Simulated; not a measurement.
# Ni4Dy2, r2SCAN: a self-consistent calculation at fixed positions

Program: an electronic-structure code (development build), plane waves with its own PAW datasets. The cell is a known structure type with other elements put in, then strained and with its atoms displaced. It was generated, and needn't be a real material.

## Input

Lengths are in Å, energies in eV and positions fractional. Keys for the starting density, mixing and convergence are left out.

```yaml
crystal:
  lattice:
    - [-0.017447, 3.594736, 3.565678]
    - [3.599219, 0.000117, 3.548114]
    - [3.631889, 3.609842, -0.032553]
  atoms:
    - { symbol: Ni, position: [0.622053, 0.617777, 0.630158] }
    - { symbol: Ni, position: [0.133439, 0.624649, 0.62884] }
    - { symbol: Ni, position: [0.630636, 0.624075, 0.122057] }
    - { symbol: Ni, position: [0.631873, 0.112444, 0.633829] }
    - { symbol: Dy, position: [0.007398, 0.009006, 0.992673] }
    - { symbol: Dy, position: [0.256483, 0.244442, 0.247579] }
kpoints:
  mp_grid: { grid: [4, 4, 4], shift: [0.5, 0.0, 0.5] }
magnetization:
  spin_polarized: false
scf:
  occupations: { method: fermi_dirac, width: 0.031 }
  lower_state_search: standard
hamiltonian:
  pseudopotentials: { kind: paw }
  xc: r2scan
basis:
  ecutwfc: 500
```

## Result

- Free energy: -44609.7506 eV per cell, -7434.9584 eV per atom (its zero depends on the PAW datasets)
- Energy extrapolated to zero smearing: -44609.6943 eV per cell
- Valence electrons: 112
- k-points at the start of the run: 32
- Spin: not polarised

Electrons near each atom are the smooth valence density's integral over a sphere (radii in Å: Ni 1.38, Dy 1.40). The spheres may overlap, only waves up to 11 Å⁻¹ are summed, and the values aren't ionic charges.

| Atom | Electrons |
|---|---|
| Ni 1 | 17.76 |
| Ni 2 | 17.76 |
| Ni 3 | 17.75 |
| Ni 4 | 17.76 |
| Dy 5 | 17.99 |
| Dy 6 | 17.99 |

Long-wave Fourier components of the smooth valence density, as its integral over the cell times exp(-iG·r), in electrons:

| h k l | d, Å | Re | Im |
|---|---|---|---|
| 0 0 1 | 4.188 | -4.92 | 8.72 |
| 1 0 0 | 4.164 | -7.17 | 5.98 |
| 0 1 0 | 4.137 | -5.85 | 6.06 |
| 1 1 1 | 4.137 | -8.27 | -5.97 |
| 0 1 1 | 3.624 | -0.82 | -0.88 |
| 1 0 1 | 3.602 | -0.27 | 0.38 |
| 1 1 0 | 3.573 | 0.66 | -1.37 |
| 1 0 -1 | 2.562 | 22.2 | 0.18 |
| 1 1 2 | 2.560 | 22.1 | -2.11 |
| 1 -1 0 | 2.550 | 22.2 | 0.63 |
| 0 1 -1 | 2.542 | 22.1 | -1.13 |
| 2 1 1 | 2.531 | 22.0 | -1.87 |
| 1 2 1 | 2.527 | 21.9 | -3.41 |
| 0 1 2 | 2.193 | 24.8 | 25.9 |

This state isn't known to be the ground state.
